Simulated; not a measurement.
# Pd8Si8Th4, r2SCAN: a self-consistent calculation at fixed positions

Program: an electronic-structure code (development build), plane waves with its own PAW datasets. The cell is strained, with displaced atoms. It was generated, and needn't be a real material.

## Input

Lengths are in Å, energies in eV and positions fractional. Keys for the starting density, mixing and convergence are left out.

```yaml
crystal:
  lattice:
    - [-2.063547, 6.59645, 5.166745]
    - [6.290453, -2.32937, 5.374184]
    - [1.783452, 2.049276, -5.095613]
  atoms:
    - { symbol: Pd, position: [0.387537, 0.128737, 0.983774] }
    - { symbol: Pd, position: [0.366441, 0.630138, 0.499499] }
    - { symbol: Pd, position: [0.871003, 0.123944, 0.499387] }
    - { symbol: Pd, position: [0.874568, 0.626501, 0.004589] }
    - { symbol: Pd, position: [0.114779, 0.36427, 0.00619] }
    - { symbol: Pd, position: [0.116354, 0.874179, 0.517281] }
    - { symbol: Pd, position: [0.628933, 0.37213, 0.49888] }
    - { symbol: Pd, position: [0.627067, 0.869125, 0.990222] }
    - { symbol: Si, position: [0.186091, 0.195505, 0.632176] }
    - { symbol: Si, position: [0.192205, 0.692782, 0.116152] }
    - { symbol: Si, position: [0.673339, 0.182639, 0.111416] }
    - { symbol: Si, position: [0.684153, 0.686802, 0.60509] }
    - { symbol: Si, position: [0.318229, 0.326412, 0.375853] }
    - { symbol: Si, position: [0.309012, 0.823149, 0.885674] }
    - { symbol: Si, position: [0.829254, 0.326261, 0.901444] }
    - { symbol: Si, position: [0.798294, 0.798168, 0.349834] }
    - { symbol: Th, position: [0.006228, 0.003261, 0.019142] }
    - { symbol: Th, position: [0.00023, 0.500486, 0.507304] }
    - { symbol: Th, position: [0.499108, 0.997978, 0.492683] }
    - { symbol: Th, position: [0.512626, 0.4936, 0.998217] }
kpoints:
  mp_grid: { grid: [3, 3, 4], shift: [0.5, 0.5, 0.5] }
magnetization:
  spin_polarized: false
scf:
  occupations: { method: fermi_dirac, width: 0.026 }
  lower_state_search: "off"
hamiltonian:
  pseudopotentials: { kind: paw }
  xc: r2scan
basis:
  ecutwfc: 500
```

## Result

- Free energy: -113993.4450 eV per cell, -5699.6722 eV per atom (its zero depends on the PAW datasets)
- Energy extrapolated to zero smearing: -113993.4309 eV per cell
- Valence electrons: 224
- k-points at the start of the run: 18
- Spin: not polarised

Electrons near each atom are the smooth valence density's integral over a sphere (radii in Å: Pd 1.40, Si 1.40, Th 1.40). The spheres may overlap, only waves up to 11 Å⁻¹ are summed, and the values aren't ionic charges.

| Atom | Electrons |
|---|---|
| Pd 1 | 17.69 |
| Pd 2 | 17.61 |
| Pd 3 | 17.55 |
| Pd 4 | 17.68 |
| Pd 5 | 17.70 |
| Pd 6 | 17.55 |
| Pd 7 | 17.62 |
| Pd 8 | 17.64 |
| Si 9 | 3.62 |
| Si 10 | 3.54 |
| Si 11 | 3.79 |
| Si 12 | 3.64 |
| Si 13 | 3.64 |
| Si 14 | 3.70 |
| Si 15 | 3.78 |
| Si 16 | 3.79 |
| Th 17 | 8.46 |
| Th 18 | 8.49 |
| Th 19 | 8.48 |
| Th 20 | 8.49 |

Long-wave Fourier components of the smooth valence density, as its integral over the cell times exp(-iG·r), in electrons:

| h k l | d, Å | Re | Im |
|---|---|---|---|
| 1 0 0 | 8.021 | 0.86 | 2.70 |
| 0 1 0 | 7.676 | 0.26 | -0.36 |
| 1 -1 0 | 6.095 | -1.48 | -1.22 |
| 0 1 -1 | 5.337 | 0.55 | -3.62 |
| 1 1 -1 | 5.173 | -90.7 | -2.17 |
| 1 1 0 | 5.123 | -0.50 | -0.42 |
| 1 0 -1 | 5.072 | -2.81 | 2.60 |
| 0 0 1 | 4.867 | 0.68 | 1.45 |
| 0 2 -1 | 4.018 | -1.79 | 0.86 |
| 2 0 0 | 4.011 | 15.4 | -1.71 |
| 1 -1 1 | 3.955 | 15.9 | -2.05 |
| 2 0 -1 | 3.874 | 3.75 | -1.28 |
| 0 2 0 | 3.838 | 7.52 | 0.67 |
| 2 -1 0 | 3.836 | 2.74 | 3.14 |

This state isn't known to be the ground state.
